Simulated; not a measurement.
# Si2HoCr2, PBE: a self-consistent calculation at fixed positions

Program: an electronic-structure code (development build), plane waves with its own PAW datasets. The cell is strained, with displaced atoms. It was generated, and needn't be a real material.

## Input

Lengths are in Å, energies in eV and positions fractional. Keys for the starting density, mixing and convergence are left out.

```yaml
crystal:
  lattice:
    - [0.000285, 3.850338, -0.001692]
    - [3.851362, 0.000285, 0.002186]
    - [1.922846, 1.927616, -5.256827]
  atoms:
    - { symbol: Si, position: [0.380025, 0.405813, 0.204656], spin: 0.0 }
    - { symbol: Si, position: [0.612286, 0.64645, 0.784997], spin: 0.0 }
    - { symbol: Ho, position: [0.028451, 0.055239, 0.982678], spin: 4.0 }
    - { symbol: Cr, position: [0.762848, 0.260546, 0.502613], spin: -3.0 }
    - { symbol: Cr, position: [0.237736, 0.742173, 0.494112], spin: 3.0 }
kpoints:
  mp_grid: { grid: [5, 5, 4], shift: [0.5, 0.5, 0.0] }
magnetization:
  spin_polarized: true
scf:
  occupations: { method: fermi_dirac, width: 0.0106 }
hamiltonian:
  pseudopotentials: { kind: paw }
  xc: pbe
basis:
  ecutwfc: 420
```

## Result

- Free energy: -19348.0396 eV per cell, -3869.6079 eV per atom (its zero depends on the PAW datasets)
- Energy extrapolated to zero smearing: -19348.0391 eV per cell
- Valence electrons: 57
- k-points at the start of the run: 51
- Spin: collinear
- Total spin moment of the cell: about 4.0 μB

Electrons near each atom are the smooth valence density's integral over a sphere (radii in Å: Si 1.40, Ho 1.40, Cr 1.40). The spheres may overlap, only waves up to 11 Å⁻¹ are summed, and the values aren't ionic charges. The spin moments are the program's own, from other spheres that don't overlap.

| Atom | Electrons | Spin moment, μB |
|---|---|---|
| Si 1 | 3.90 | 0.00 |
| Si 2 | 3.95 | 0.00 |
| Ho 3 | 18.99 | 3.78 |
| Cr 4 | 13.60 | -1.74 |
| Cr 5 | 13.58 | 1.91 |

Long-wave Fourier components of the smooth valence density, as its integral over the cell times exp(-iG·r), in electrons:

| h k l | d, Å | Re | Im |
|---|---|---|---|
| 0 0 1 | 5.257 | -5.28 | 1.72 |
| 0 1 0 | 3.618 | 10.6 | -4.74 |
| 1 0 1 | 3.617 | 10.0 | -1.26 |
| 0 1 1 | 3.615 | 13.6 | -3.20 |
| 1 0 0 | 3.615 | 14.0 | -2.77 |
| 1 1 1 | 2.723 | -4.22 | -5.26 |
| 1 -1 0 | 2.723 | -3.55 | 2.31 |
| 0 0 2 | 2.628 | 27.6 | 2.88 |
| 0 1 -1 | 2.594 | 12.0 | -5.45 |
| 1 0 2 | 2.593 | 14.7 | 0.54 |
| 1 0 -1 | 2.591 | 11.2 | -3.39 |
| 0 1 2 | 2.591 | 10.4 | -1.65 |
| 1 -1 1 | 2.419 | 26.9 | 3.38 |
| 1 1 0 | 2.418 | 25.5 | -5.81 |

This state isn't known to be the ground state. An open f shell has many self-consistent states, and a run often ends in a higher one.
